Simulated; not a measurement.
# YbMn2Sb2, PBE: a self-consistent calculation at fixed positions

Program: an electronic-structure code (development build), plane waves with its own PAW datasets. The cell matches entry 1525187 of the Crystallography Open Database, at 0.984 times its volume per atom.

## Input

Lengths are in Å, energies in eV and positions fractional. Keys for the starting density, mixing and convergence are left out.

```yaml
crystal:
  lattice:
    - [4.498207, 0.0, 0.0]
    - [-2.249103, 3.895564, 0.0]
    - [0.0, 0.0, 7.399858]
  atoms:
    - { symbol: Yb, position: [0.0, 0.0, 0.0] }
    - { symbol: Mn, position: [0.3333, 0.6667, 0.62] }
    - { symbol: Mn, position: [0.6667, 0.3333, 0.38] }
    - { symbol: Sb, position: [0.3333, 0.6667, 0.26] }
    - { symbol: Sb, position: [0.6667, 0.3333, 0.74] }
kpoints:
  mp_grid: { grid: [5, 5, 3], shift: [0.0, 0.0, 0.5] }
magnetization:
  spin_polarized: false
scf:
  occupations: { method: gaussian, width: 0.0797 }
  lower_state_search: "off"
hamiltonian:
  pseudopotentials: { kind: paw }
  xc: pbe
basis:
  ecutwfc: 420
```

## Result

- Free energy: -34560.1227 eV per cell, -6912.0245 eV per atom (its zero depends on the PAW datasets)
- Energy extrapolated to zero smearing: -34560.1020 eV per cell
- Valence electrons: 84
- k-points at the start of the run: 24
- Spin: not polarised

Electrons near each atom are the smooth valence density's integral over a sphere (radii in Å: Yb 1.40, Mn 1.40, Sb 1.40). The spheres may overlap, only waves up to 11 Å⁻¹ are summed, and the values aren't ionic charges.

| Atom | Electrons |
|---|---|
| Yb 1 | 21.95 |
| Mn 2 | 14.18 |
| Mn 3 | 14.18 |
| Sb 4 | 13.21 |
| Sb 5 | 13.21 |

Long-wave Fourier components of the smooth valence density, as its integral over the cell times exp(-iG·r), in electrons:

| h k l | d, Å | Re | Im |
|---|---|---|---|
| 0 1 0 | 3.896 | -3.89 | 0.00 |
| 1 0 0 | 3.896 | -3.89 | 0.00 |
| 1 -1 0 | 3.896 | -3.92 | 0.00 |
| 0 0 2 | 3.700 | -0.82 | 0.00 |
| 0 1 1 | 3.447 | 30.2 | 0.00 |
| 0 1 -1 | 3.447 | 22.7 | 0.00 |
| 1 0 1 | 3.447 | 22.7 | 0.00 |
| 1 0 -1 | 3.447 | 30.2 | 0.00 |
| 1 -1 1 | 3.447 | 30.2 | 0.00 |
| 1 -1 -1 | 3.447 | 22.7 | 0.00 |
| 0 1 2 | 2.683 | 37.6 | 0.00 |
| 0 1 -2 | 2.683 | 7.87 | 0.00 |
| 1 0 2 | 2.683 | 7.87 | 0.00 |
| 1 0 -2 | 2.683 | 37.6 | 0.00 |

This state isn't known to be the ground state.
